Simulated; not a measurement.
# Be4Yb2O4Eu2Os4, r2SCAN: a self-consistent calculation at fixed positions

Program: an electronic-structure code (development build), plane waves with its own PAW datasets. The cell is a stack of two films. It was generated, and needn't be a real material.

## Input

Lengths are in Å, energies in eV and positions fractional. Keys for the starting density, mixing and convergence are left out.

```yaml
crystal:
  lattice:
    - [5.349554, -0.002436, -0.064079]
    - [-2.610212, 4.688273, -0.024933]
    - [-0.116357, -0.116845, 9.90746]
  atoms:
    - { symbol: Be, position: [0.165251, 0.351226, 0.156651] }
    - { symbol: Be, position: [0.587304, 0.944885, 0.054423] }
    - { symbol: Be, position: [0.517157, 0.527824, 0.26742] }
    - { symbol: Be, position: [0.109166, 0.944931, 0.360764] }
    - { symbol: Yb, position: [0.996353, 0.771458, 0.110267] }
    - { symbol: Yb, position: [0.695536, 0.100641, 0.308594] }
    - { symbol: O, position: [0.79031, 0.658899, 0.350426] }
    - { symbol: O, position: [0.238013, 0.213655, 0.278893] }
    - { symbol: O, position: [0.88649, 0.222129, 0.06404] }
    - { symbol: O, position: [0.448359, 0.66915, 0.134354] }
    - { symbol: Eu, position: [0.558959, 0.2868, 0.751044] }
    - { symbol: Eu, position: [0.229176, 0.609655, 0.869747] }
    - { symbol: Os, position: [0.561293, 0.775203, 0.570252] }
    - { symbol: Os, position: [0.902713, 0.948097, 0.805652] }
    - { symbol: Os, position: [0.064292, 0.271614, 0.565551] }
    - { symbol: Os, position: [0.068765, 0.779939, 0.563561] }
kpoints:
  mp_grid: { grid: [4, 4, 2], shift: [0.5, 0.0, 0.0] }
magnetization:
  spin_polarized: false
scf:
  occupations: { method: fermi_dirac }
  lower_state_search: standard
hamiltonian:
  pseudopotentials: { kind: paw }
  xc: r2scan
basis:
  ecutwfc: 500
```

## Result

- Free energy: -93397.1094 eV per cell, -5837.3193 eV per atom (its zero depends on the PAW datasets)
- Energy extrapolated to zero smearing: -93396.9026 eV per cell
- Valence electrons: 178
- k-points at the start of the run: 16
- Spin: not polarised

Electrons near each atom are the smooth valence density's integral over a sphere (radii in Å: Be 1.31, Yb 1.40, O 0.95, Eu 1.40, Os 1.40). The spheres may overlap, only waves up to 11 Å⁻¹ are summed, and the values aren't ionic charges.

| Atom | Electrons |
|---|---|
| Be 1 | 4.36 |
| Be 2 | 3.81 |
| Be 3 | 4.43 |
| Be 4 | 3.90 |
| Yb 5 | 22.19 |
| Yb 6 | 22.17 |
| O 7 | 5.80 |
| O 8 | 5.92 |
| O 9 | 5.78 |
| O 10 | 5.88 |
| Eu 11 | 14.73 |
| Eu 12 | 14.86 |
| Os 13 | 14.74 |
| Os 14 | 14.68 |
| Os 15 | 14.77 |
| Os 16 | 14.83 |

Long-wave Fourier components of the smooth valence density, as its integral over the cell times exp(-iG·r), in electrons:

| h k l | d, Å | Re | Im |
|---|---|---|---|
| 0 0 1 | 9.903 | -9.94 | 2.04 |
| 0 0 2 | 4.952 | -13.7 | -15.6 |
| 0 1 0 | 4.686 | 17.7 | 18.8 |
| 1 0 0 | 4.671 | 24.5 | 13.5 |
| 1 -1 0 | 4.619 | -1.09 | 9.05 |
| 1 0 -1 | 4.278 | -5.26 | -4.26 |
| 0 1 -1 | 4.275 | -6.89 | 22.6 |
| 1 -1 -1 | 4.200 | -0.23 | -18.3 |
| 0 1 1 | 4.197 | -8.47 | 0.08 |
| 1 0 1 | 4.173 | 25.4 | -9.43 |
| 1 -1 1 | 4.173 | -4.48 | -2.77 |
| 1 0 -2 | 3.454 | 29.2 | -0.25 |
| 0 1 -2 | 3.445 | -31.7 | 20.7 |
| 1 -1 -2 | 3.392 | 11.1 | 17.2 |

This state isn't known to be the ground state.
